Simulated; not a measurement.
# Rh3LuB2, a composed functional: a self-consistent calculation at fixed positions

Program: an electronic-structure code (development build), plane waves with its own PAW datasets. The cell is a known structure type with other elements put in, at an estimated volume. It was generated, and needn't be a real material.

## Input

Lengths are in Å, energies in eV and positions fractional. Keys for the starting density, mixing and convergence are left out.

```yaml
crystal:
  lattice:
    - [2.69178, 4.662298, 0.0]
    - [-2.69178, 4.662298, 0.0]
    - [0.0, 0.0, 2.985258]
  atoms:
    - { symbol: Rh, position: [0.5, 0.5, 0.5] }
    - { symbol: Rh, position: [0.5, 0.0, 0.5] }
    - { symbol: Rh, position: [0.0, 0.5, 0.5] }
    - { symbol: Lu, position: [0.0, 0.0, 0.0] }
    - { symbol: B, position: [0.3333, 0.3334, 0.0] }
    - { symbol: B, position: [0.6666, 0.6667, 0.0] }
kpoints:
  mp_grid: { grid: [2, 2, 4], shift: [0, 0, 0] }
magnetization:
  spin_polarized: false
scf:
  occupations: { method: fermi_dirac }
hamiltonian:
  pseudopotentials: { kind: paw }
  xc:
    exchange: pbe
    correlation: pbe
    exx: { coeff: 0.437, omega: 0.16 }
basis:
  ecutwfc: 420
```

## Result

The hybrid ran on the mesh above. Its free energy and density were then corrected to a 4×4×6 mesh, by adding the change that a PBE run showed between the two meshes.

- Free energy: -34268.8818 eV per cell, -5711.4803 eV per atom (its zero depends on the PAW datasets)
- Valence electrons: 82
- k-points at the start of the run: 9
- Spin: not polarised

Electrons near each atom are the smooth valence density's integral over a sphere (radii in Å: Rh 1.40, Lu 1.40, B 1.15). The spheres may overlap, only waves up to 11 Å⁻¹ are summed, and the values aren't ionic charges.

| Atom | Electrons |
|---|---|
| Rh 1 | 16.84 |
| Rh 2 | 16.81 |
| Rh 3 | 16.81 |
| Lu 4 | 22.86 |
| B 5 | 3.14 |
| B 6 | 3.14 |

Long-wave Fourier components of the smooth valence density, as its integral over the cell times exp(-iG·r), in electrons:

| h k l | d, Å | Re | Im |
|---|---|---|---|
| 0 1 0 | 4.662 | 4.81 | 0.00 |
| 1 0 0 | 4.662 | 4.81 | 0.00 |
| 1 1 0 | 4.662 | 4.87 | 0.00 |
| 0 0 1 | 2.985 | -12.3 | 0.00 |
| 1 -1 0 | 2.692 | 8.35 | 0.00 |
| 1 2 0 | 2.692 | 8.30 | 0.00 |
| 2 1 0 | 2.692 | 8.30 | 0.00 |
| 0 1 1 | 2.514 | 23.3 | 0.00 |
| 0 1 -1 | 2.514 | 23.3 | 0.00 |
| 1 0 1 | 2.514 | 23.3 | 0.00 |
| 1 0 -1 | 2.514 | 23.3 | 0.00 |
| 1 1 1 | 2.514 | 23.3 | 0.00 |
| 1 1 -1 | 2.514 | 23.3 | 0.00 |
| 0 2 0 | 2.331 | 38.1 | 0.00 |

This state isn't known to be the ground state.
